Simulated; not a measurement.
# Rh2MnSn, r2SCANh: a self-consistent calculation at fixed positions

Program: an electronic-structure code (development build), plane waves with its own PAW datasets. The cell matches entry 1522970 of the Crystallography Open Database, at 0.976 times its volume per atom.

## Input

Lengths are in Å, energies in eV and positions fractional. Keys for the starting density, mixing and convergence are left out.

```yaml
crystal:
  lattice:
    - [0.0, 3.100496, 3.100496]
    - [3.100496, 0.0, 3.100496]
    - [3.100496, 3.100496, 0.0]
  atoms:
    - { symbol: Rh, position: [0.25, 0.25, 0.25], spin: 1.0 }
    - { symbol: Rh, position: [0.75, 0.75, 0.75], spin: 1.0 }
    - { symbol: Mn, position: [0.0, 0.0, 0.0], spin: 4.5 }
    - { symbol: Sn, position: [0.5, 0.5, 0.5], spin: 0.0 }
kpoints:
  mp_grid: { grid: [5, 5, 5], shift: [0, 0, 0] }
magnetization:
  spin_polarized: true
scf:
  occupations: { method: methfessel_paxton, width: 0.166 }
hamiltonian:
  pseudopotentials: { kind: paw }
  xc: r2scanh
basis:
  ecutwfc: 500
```

## Result

- Free energy: -22773.9805 eV per cell, -5693.4951 eV per atom (its zero depends on the PAW datasets)
- Energy extrapolated to zero smearing: -22773.9801 eV per cell
- Valence electrons: 63
- k-points at the start of the run: 10
- Spin: collinear
- Total spin moment of the cell: about 5.2 μB

Electrons near each atom are the smooth valence density's integral over a sphere (radii in Å: Rh 1.40, Mn 1.40, Sn 1.40). The spheres may overlap, only waves up to 11 Å⁻¹ are summed, and the values aren't ionic charges. The spin moments are the program's own, from other spheres that don't overlap.

| Atom | Electrons | Spin moment, μB |
|---|---|---|
| Rh 1 | 16.47 | 0.54 |
| Rh 2 | 16.47 | 0.54 |
| Mn 3 | 14.35 | 4.17 |
| Sn 4 | 12.56 | -0.01 |

Long-wave Fourier components of the smooth valence density, as its integral over the cell times exp(-iG·r), in electrons:

| h k l | d, Å | Re | Im |
|---|---|---|---|
| 0 0 1 | 3.580 | 2.06 | 0.00 |
| 0 1 0 | 3.580 | 2.06 | 0.00 |
| 1 0 0 | 3.580 | 2.06 | 0.00 |
| 1 1 1 | 3.580 | 2.06 | 0.00 |
| 0 1 1 | 3.100 | -3.17 | 0.00 |
| 1 0 1 | 3.100 | -3.17 | 0.00 |
| 1 1 0 | 3.100 | -3.17 | 0.00 |
| 0 1 -1 | 2.192 | 29.3 | 0.00 |
| 1 0 -1 | 2.192 | 29.3 | 0.00 |
| 1 1 2 | 2.192 | 29.3 | 0.00 |
| 1 -1 0 | 2.192 | 29.3 | 0.00 |
| 1 2 1 | 2.192 | 29.3 | 0.00 |
| 2 1 1 | 2.192 | 29.3 | 0.00 |
| 0 1 2 | 1.870 | 2.27 | 0.00 |

This state isn't known to be the ground state.
